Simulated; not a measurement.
# B2Pt6Na2, PBE: a self-consistent calculation at fixed positions

Program: an electronic-structure code (development build), plane waves with its own PAW datasets. The cell is strained, with displaced atoms. It was generated, and needn't be a real material.

## Input

Lengths are in Å, energies in eV and positions fractional. Keys for the starting density, mixing and convergence are left out.

```yaml
crystal:
  lattice:
    - [2.8274, 4.934428, 0.028153]
    - [-2.869269, 4.958602, -0.031066]
    - [0.05876, -0.001669, 5.650981]
  atoms:
    - { symbol: B, position: [0.334545, 0.315933, 0.501979] }
    - { symbol: B, position: [0.675397, 0.658474, 0.50154] }
    - { symbol: Pt, position: [0.506398, 0.491707, 0.249368] }
    - { symbol: Pt, position: [0.508211, 0.00142, 0.239209] }
    - { symbol: Pt, position: [0.991109, 0.496696, 0.242994] }
    - { symbol: Pt, position: [0.014117, 0.491117, 0.768229] }
    - { symbol: Pt, position: [0.508359, 0.988434, 0.754771] }
    - { symbol: Pt, position: [0.503928, 0.502416, 0.763151] }
    - { symbol: Na, position: [0.994212, 0.001138, 0.013684] }
    - { symbol: Na, position: [0.999836, 0.003832, 0.501749] }
kpoints:
  mp_grid: { grid: [4, 4, 3], shift: [0.5, 0.5, 0.0] }
magnetization:
  spin_polarized: false
scf:
  occupations: { method: fermi_dirac, width: 0.0884 }
  lower_state_search: "off"
hamiltonian:
  pseudopotentials: { kind: paw }
  xc: pbe
basis:
  ecutwfc: 420
```

## Result

- Free energy: -78426.9423 eV per cell, -7842.6942 eV per atom (its zero depends on the PAW datasets)
- Energy extrapolated to zero smearing: -78426.8884 eV per cell
- Valence electrons: 132
- k-points at the start of the run: 24
- Spin: not polarised

Electrons near each atom are the smooth valence density's integral over a sphere (radii in Å: B 1.15, Pt 1.40, Na 1.40). The spheres may overlap, only waves up to 11 Å⁻¹ are summed, and the values aren't ionic charges.

| Atom | Electrons |
|---|---|
| B 1 | 3.09 |
| B 2 | 3.14 |
| Pt 3 | 17.03 |
| Pt 4 | 17.03 |
| Pt 5 | 17.06 |
| Pt 6 | 17.03 |
| Pt 7 | 17.06 |
| Pt 8 | 16.99 |
| Na 9 | 8.37 |
| Na 10 | 8.33 |

Long-wave Fourier components of the smooth valence density, as its integral over the cell times exp(-iG·r), in electrons:

| h k l | d, Å | Re | Im |
|---|---|---|---|
| 0 0 1 | 5.650 | 0.56 | -0.66 |
| 0 1 0 | 4.954 | -16.0 | -1.15 |
| 1 1 0 | 4.946 | -16.2 | -0.54 |
| 1 0 0 | 4.918 | -16.0 | 2.37 |
| 0 1 -1 | 3.759 | 1.27 | 0.65 |
| 1 0 1 | 3.743 | 3.44 | -0.45 |
| 1 1 -1 | 3.723 | -0.55 | 1.09 |
| 1 1 1 | 3.721 | 0.07 | -0.14 |
| 0 1 1 | 3.692 | -1.67 | -0.27 |
| 1 0 -1 | 3.677 | -0.72 | 0.83 |
| 1 2 0 | 2.864 | -5.49 | 1.08 |
| 1 -1 0 | 2.848 | -5.28 | 1.97 |
| 2 1 0 | 2.843 | -5.33 | -0.28 |
| 0 0 2 | 2.825 | -45.4 | 0.94 |

This state isn't known to be the ground state.
